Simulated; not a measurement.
# Au2Ti2O6, a composed functional: a self-consistent calculation at fixed positions

Program: an electronic-structure code (development build), plane waves with its own PAW datasets. The cell is a known structure type with other elements put in, then strained and with its atoms displaced. It was generated, and needn't be a real material.

## Input

Lengths are in Å, energies in eV and positions fractional. Keys for the starting density, mixing and convergence are left out.

```yaml
crystal:
  lattice:
    - [2.322827, -1.60039, -4.277961]
    - [0.119148, 3.000198, -4.334822]
    - [3.353635, 1.729925, 4.206052]
  atoms:
    - { symbol: Au, position: [0.3414, 0.352917, 0.041286] }
    - { symbol: Au, position: [0.639845, 0.652384, 0.976637] }
    - { symbol: Ti, position: [0.159186, 0.151888, 0.472263] }
    - { symbol: Ti, position: [0.847796, 0.827871, 0.529029] }
    - { symbol: O, position: [0.550576, 0.963805, 0.771694] }
    - { symbol: O, position: [0.265979, 0.53822, 0.781234] }
    - { symbol: O, position: [0.967136, 0.263831, 0.770363] }
    - { symbol: O, position: [0.443132, 0.044593, 0.231685] }
    - { symbol: O, position: [0.740233, 0.460636, 0.229129] }
    - { symbol: O, position: [0.016799, 0.756398, 0.24614] }
kpoints:
  mp_grid: { grid: [4, 4, 4], shift: [0.5, 0.5, 0.5] }
magnetization:
  spin_polarized: false
scf:
  occupations: { method: fermi_dirac }
  lower_state_search: "off"
hamiltonian:
  pseudopotentials: { kind: paw }
  xc: { exchange: rpw86, correlation: lyp }
basis:
  ecutwfc: 420
```

## Result

- Free energy: -34907.9983 eV per cell, -3490.7998 eV per atom (its zero depends on the PAW datasets)
- Energy extrapolated to zero smearing: -34907.8924 eV per cell
- Valence electrons: 98
- k-points at the start of the run: 32
- Spin: not polarised

Electrons near each atom are the smooth valence density's integral over a sphere (radii in Å: Au 1.40, Ti 1.40, O 0.95). The spheres may overlap, only waves up to 11 Å⁻¹ are summed, and the values aren't ionic charges.

| Atom | Electrons |
|---|---|
| Au 1 | 18.57 |
| Au 2 | 18.70 |
| Ti 3 | 11.15 |
| Ti 4 | 11.24 |
| O 5 | 5.75 |
| O 6 | 5.84 |
| O 7 | 5.74 |
| O 8 | 5.79 |
| O 9 | 5.86 |
| O 10 | 5.76 |

Long-wave Fourier components of the smooth valence density, as its integral over the cell times exp(-iG·r), in electrons:

| h k l | d, Å | Re | Im |
|---|---|---|---|
| 0 0 1 | 4.890 | 15.3 | -1.72 |
| 0 1 0 | 4.364 | -8.05 | 0.59 |
| 1 1 -1 | 4.278 | -4.38 | -1.13 |
| 1 0 0 | 4.186 | -7.47 | -0.88 |
| 1 1 0 | 3.919 | -21.0 | -0.64 |
| 1 0 -1 | 3.776 | -23.6 | -1.02 |
| 0 1 -1 | 3.758 | -22.8 | -0.80 |
| 0 1 1 | 2.913 | -22.0 | -0.22 |
| 1 0 1 | 2.799 | -21.9 | -0.28 |
| 1 1 -2 | 2.797 | -17.7 | -2.77 |
| 1 2 -1 | 2.633 | 21.9 | 3.00 |
| 2 1 -1 | 2.560 | 20.5 | 2.67 |
| 1 -1 0 | 2.548 | 23.0 | -0.03 |
| 1 1 1 | 2.506 | 0.44 | 0.01 |

This state isn't known to be the ground state.
